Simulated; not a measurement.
# CaSnB2O6, PBE: a self-consistent calculation at fixed positions

Program: an electronic-structure code (development build), plane waves with its own PAW datasets. The cell is strained, with displaced atoms. It was generated, and needn't be a real material.

## Input

Lengths are in Å, energies in eV and positions fractional. Keys for the starting density, mixing and convergence are left out.

```yaml
crystal:
  lattice:
    - [2.386222, 4.131173, -0.008002]
    - [-2.378174, 4.126526, 0.026584]
    - [-2.419017, 1.385793, 5.303097]
  atoms:
    - { symbol: Ca, position: [0.009786, 0.985958, 0.008804] }
    - { symbol: Sn, position: [0.490543, 0.009654, 0.505241] }
    - { symbol: B, position: [0.241505, 0.510342, 0.727936] }
    - { symbol: B, position: [0.744583, 0.486198, 0.28124] }
    - { symbol: O, position: [0.519317, 0.209135, 0.730091] }
    - { symbol: O, position: [0.270532, 0.799156, 0.717778] }
    - { symbol: O, position: [0.933652, 0.565416, 0.72405] }
    - { symbol: O, position: [0.477118, 0.78753, 0.281912] }
    - { symbol: O, position: [0.724436, 0.214067, 0.277244] }
    - { symbol: O, position: [0.051371, 0.447506, 0.274578] }
kpoints:
  mp_grid: { grid: [5, 5, 4], shift: [0.0, 0.5, 0.0] }
magnetization:
  spin_polarized: false
scf:
  occupations: { method: fermi_dirac }
  lower_state_search: "off"
hamiltonian:
  pseudopotentials: { kind: paw }
  xc: pbe
basis:
  ecutwfc: 420
```

## Result

- Free energy: -11565.8990 eV per cell, -1156.5899 eV per atom (its zero depends on the PAW datasets)
- Energy extrapolated to zero smearing: -11565.8990 eV per cell
- Valence electrons: 66
- k-points at the start of the run: 51
- Spin: not polarised

Electrons near each atom are the smooth valence density's integral over a sphere (radii in Å: Ca 1.40, Sn 1.40, B 1.15, O 0.95). The spheres may overlap, only waves up to 11 Å⁻¹ are summed, and the values aren't ionic charges.

| Atom | Electrons |
|---|---|
| Ca 1 | 8.61 |
| Sn 2 | 13.18 |
| B 3 | 5.22 |
| B 4 | 5.46 |
| O 5 | 5.95 |
| O 6 | 5.93 |
| O 7 | 5.97 |
| O 8 | 5.95 |
| O 9 | 5.95 |
| O 10 | 5.95 |

Long-wave Fourier components of the smooth valence density, as the integral over the cell of the density times exp(-iG·r), in electrons:

| h k l | d, Å | Re | Im |
|---|---|---|---|
| 0 0 1 | 5.282 | -9.63 | -0.04 |
| 0 1 1 | 4.005 | -5.53 | 1.23 |
| 1 1 0 | 3.991 | -4.68 | -0.15 |
| 1 0 0 | 3.987 | -4.92 | -0.68 |
| 1 0 -1 | 3.678 | 8.34 | 0.83 |
| 1 1 1 | 3.668 | 6.97 | -0.42 |
| 0 1 0 | 3.635 | 8.47 | 0.29 |
| 0 1 2 | 2.878 | 20.2 | -1.18 |
| 1 1 -1 | 2.852 | 20.3 | 1.58 |
| 1 0 1 | 2.844 | 19.7 | -0.34 |
| 0 0 2 | 2.641 | -13.1 | -0.65 |
| 1 0 -2 | 2.527 | 1.64 | -0.32 |
| 1 1 2 | 2.520 | 1.37 | -0.04 |
| 0 1 -1 | 2.495 | 1.50 | -0.08 |

This state isn't known to be the ground state.
